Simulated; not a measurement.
# B5Os3La2, PBEsol: a self-consistent calculation at fixed positions

Program: an electronic-structure code (development build), plane waves with its own PAW datasets. The cell is a known structure type with other elements put in, then strained and with its atoms displaced. It was generated, and needn't be a real material.

## Input

Lengths are in Å, energies in eV and positions fractional. Keys for the starting density, mixing and convergence are left out.

```yaml
crystal:
  lattice:
    - [-0.039743, 4.171794, 0.083832]
    - [0.472084, -1.984426, 5.194552]
    - [6.745476, -2.150884, -0.201185]
  atoms:
    - { symbol: B, position: [0.369776, 0.994098, 0.27291] }
    - { symbol: B, position: [0.112959, 0.021417, 0.706196] }
    - { symbol: B, position: [0.478531, 0.009797, 0.894297] }
    - { symbol: B, position: [0.597591, 0.999107, 0.100926] }
    - { symbol: B, position: [0.681793, 0.494431, 0.5079] }
    - { symbol: Os, position: [0.859611, 0.872256, 0.395159] }
    - { symbol: Os, position: [0.609931, 0.124865, 0.603169] }
    - { symbol: Os, position: [0.006363, 0.999158, 0.008523] }
    - { symbol: La, position: [0.079225, 0.444408, 0.260557] }
    - { symbol: La, position: [0.399921, 0.554081, 0.7458] }
kpoints:
  mp_grid: { grid: [5, 4, 3], shift: [0.5, 0.5, 0.0] }
magnetization:
  spin_polarized: false
scf:
  occupations: { method: fermi_dirac }
  lower_state_search: "off"
hamiltonian:
  pseudopotentials: { kind: paw }
  xc: pbesol
basis:
  ecutwfc: 420
```

## Result

- Free energy: -46840.5050 eV per cell, -4684.0505 eV per atom (its zero depends on the PAW datasets)
- Energy extrapolated to zero smearing: -46840.4435 eV per cell
- Valence electrons: 85
- k-points at the start of the run: 30
- Spin: not polarised

Electrons near each atom are the smooth valence density's integral over a sphere (radii in Å: B 1.15, Os 1.40, La 1.40). The spheres may overlap, only waves up to 11 Å⁻¹ are summed, and the values aren't ionic charges.

| Atom | Electrons |
|---|---|
| B 1 | 3.18 |
| B 2 | 3.10 |
| B 3 | 3.74 |
| B 4 | 3.84 |
| B 5 | 3.16 |
| Os 6 | 15.11 |
| Os 7 | 15.13 |
| Os 8 | 15.33 |
| La 9 | 8.34 |
| La 10 | 8.35 |

Long-wave Fourier components of the smooth valence density, as its integral over the cell times exp(-iG·r), in electrons:

| h k l | d, Å | Re | Im |
|---|---|---|---|
| 0 0 1 | 6.713 | -8.81 | -0.75 |
| 0 1 0 | 5.243 | 24.2 | -0.26 |
| 0 1 1 | 4.264 | 10.4 | -0.64 |
| 0 1 -1 | 4.011 | -2.67 | 0.90 |
| 1 0 0 | 3.773 | 5.96 | 9.19 |
| 1 0 -1 | 3.767 | 7.91 | 4.12 |
| 1 -1 -1 | 3.719 | 6.24 | 6.56 |
| 1 -1 0 | 3.635 | 8.00 | 4.63 |
| 0 0 2 | 3.357 | 5.34 | -1.20 |
| 1 -1 -2 | 2.970 | 9.94 | -20.8 |
| 1 0 1 | 2.956 | 9.87 | -23.6 |
| 1 0 -2 | 2.948 | 7.20 | -0.49 |
| 0 1 2 | 2.911 | 4.32 | -1.48 |
| 1 -1 1 | 2.846 | 7.25 | -3.19 |

This state isn't known to be the ground state.
